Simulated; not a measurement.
# NbCl, BLYP: a self-consistent calculation at fixed positions

Program: an electronic-structure code (development build), plane waves with its own PAW datasets. The cell is a known structure type with other elements put in, at an estimated volume. It was generated, and needn't be a real material.

## Input

Lengths are in Å, energies in eV and positions fractional. Keys for the starting density, mixing and convergence are left out.

```yaml
crystal:
  lattice:
    - [0.0, 2.755008, 2.755008]
    - [2.755008, 0.0, 2.755008]
    - [2.755008, 2.755008, 0.0]
  atoms:
    - { symbol: Nb, position: [0.0, 0.0, 0.0] }
    - { symbol: Cl, position: [0.5, 0.5, 0.5] }
kpoints:
  mp_grid: { grid: [6, 6, 6], shift: [0.0, 0.0, 0.0] }
magnetization:
  spin_polarized: false
scf:
  occupations: { method: fermi_dirac }
  lower_state_search: "off"
hamiltonian:
  pseudopotentials: { kind: paw }
  xc: blyp
basis:
  ecutwfc: 420
```

## Result

- Free energy: -5648.2007 eV per cell, -2824.1003 eV per atom (its zero depends on the PAW datasets)
- Energy extrapolated to zero smearing: -5648.1323 eV per cell
- Valence electrons: 20
- k-points at the start of the run: 16
- Spin: not polarised

Electrons near each atom are the smooth valence density's integral over a sphere (radii in Å: Nb 1.40, Cl 1.28). The spheres may overlap, only waves up to 11 Å⁻¹ are summed, and the values aren't ionic charges.

| Atom | Electrons |
|---|---|
| Nb 1 | 11.13 |
| Cl 2 | 6.33 |

Long-wave Fourier components of the smooth valence density, as its integral over the cell times exp(-iG·r), in electrons:

| h k l | d, Å | Re | Im |
|---|---|---|---|
| 0 0 1 | 3.181 | 3.50 | 0.00 |
| 0 1 0 | 3.181 | 3.50 | 0.00 |
| 1 0 0 | 3.181 | 3.50 | 0.00 |
| 1 1 1 | 3.181 | 3.50 | 0.00 |
| 0 1 1 | 2.755 | 9.19 | 0.00 |
| 1 0 1 | 2.755 | 9.19 | 0.00 |
| 1 1 0 | 2.755 | 9.19 | 0.00 |
| 0 1 -1 | 1.948 | 4.89 | 0.00 |
| 1 0 -1 | 1.948 | 4.89 | 0.00 |
| 1 1 2 | 1.948 | 4.89 | 0.00 |
| 1 2 1 | 1.948 | 4.89 | 0.00 |
| 1 -1 0 | 1.948 | 4.89 | 0.00 |
| 2 1 1 | 1.948 | 4.89 | 0.00 |
| 0 1 2 | 1.661 | 1.88 | 0.00 |

This state isn't known to be the ground state.
